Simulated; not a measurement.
# O2, PBE: a self-consistent calculation at fixed positions

Program: an electronic-structure code (development build), plane waves with its own PAW datasets. The system is an isolated atom, molecule or cluster in a periodic box.

## Input

Lengths are in Å, energies in eV and positions fractional. Keys for the starting density, mixing and convergence are left out.

```yaml
crystal:
  lattice:
    - [9.306923, 0.0, 0.0]
    - [0.0, 7.961805, 0.0]
    - [0.0, 0.0, 6.517207]
  atoms:
    - { symbol: O, position: [0.239748, 0.94907, 0.032635] }
    - { symbol: O, position: [0.123397, 0.986371, 0.094181] }
kpoints:
  mp_grid: { grid: [1, 1, 1], shift: [0.0, 0.0, 0.0] }
magnetization:
  spin_polarized: false
scf:
  occupations: { method: fermi_dirac }
  lower_state_search: "off"
hamiltonian:
  pseudopotentials: { kind: paw }
  xc: pbe
basis:
  ecutwfc: 420
```

## Result

- Free energy: -1129.0471 eV per cell, -564.5236 eV per atom (its zero depends on the PAW datasets)
- Energy extrapolated to zero smearing: -1128.9085 eV per cell
- Valence electrons: 12
- k-points at the start of the run: 1
- Spin: not polarised

Electrons near each atom are the smooth valence density's integral over a sphere (radii in Å: O 0.95). The spheres may overlap, only waves up to 11 Å⁻¹ are summed, and the values aren't ionic charges.

| Atom | Electrons |
|---|---|
| O 1 | 5.94 |
| O 2 | 5.94 |

Long-wave Fourier components of the smooth valence density, as its integral over the cell times exp(-iG·r), in electrons:

| h k l | d, Å | Re | Im |
|---|---|---|---|
| 1 0 0 | 9.307 | 4.48 | -9.77 |
| 0 1 0 | 7.962 | 11.1 | 2.27 |
| 0 0 1 | 6.517 | 10.0 | -4.22 |
| 1 1 0 | 6.050 | 6.27 | -8.55 |
| 1 -1 0 | 6.050 | 2.18 | -9.41 |
| 1 0 1 | 5.338 | 0.33 | -10.5 |
| 1 0 -1 | 5.338 | 6.63 | -6.08 |
| 0 1 1 | 5.043 | 9.82 | -1.95 |
| 0 1 -1 | 5.043 | 8.65 | 5.93 |
| 2 0 0 | 4.654 | -4.95 | -5.74 |
| 1 1 1 | 4.434 | 2.35 | -9.85 |
| 1 1 -1 | 4.434 | 7.84 | -4.70 |
| 1 -1 1 | 4.434 | -1.66 | -9.57 |
| 1 -1 -1 | 4.434 | 4.59 | -6.36 |

This state isn't known to be the ground state.
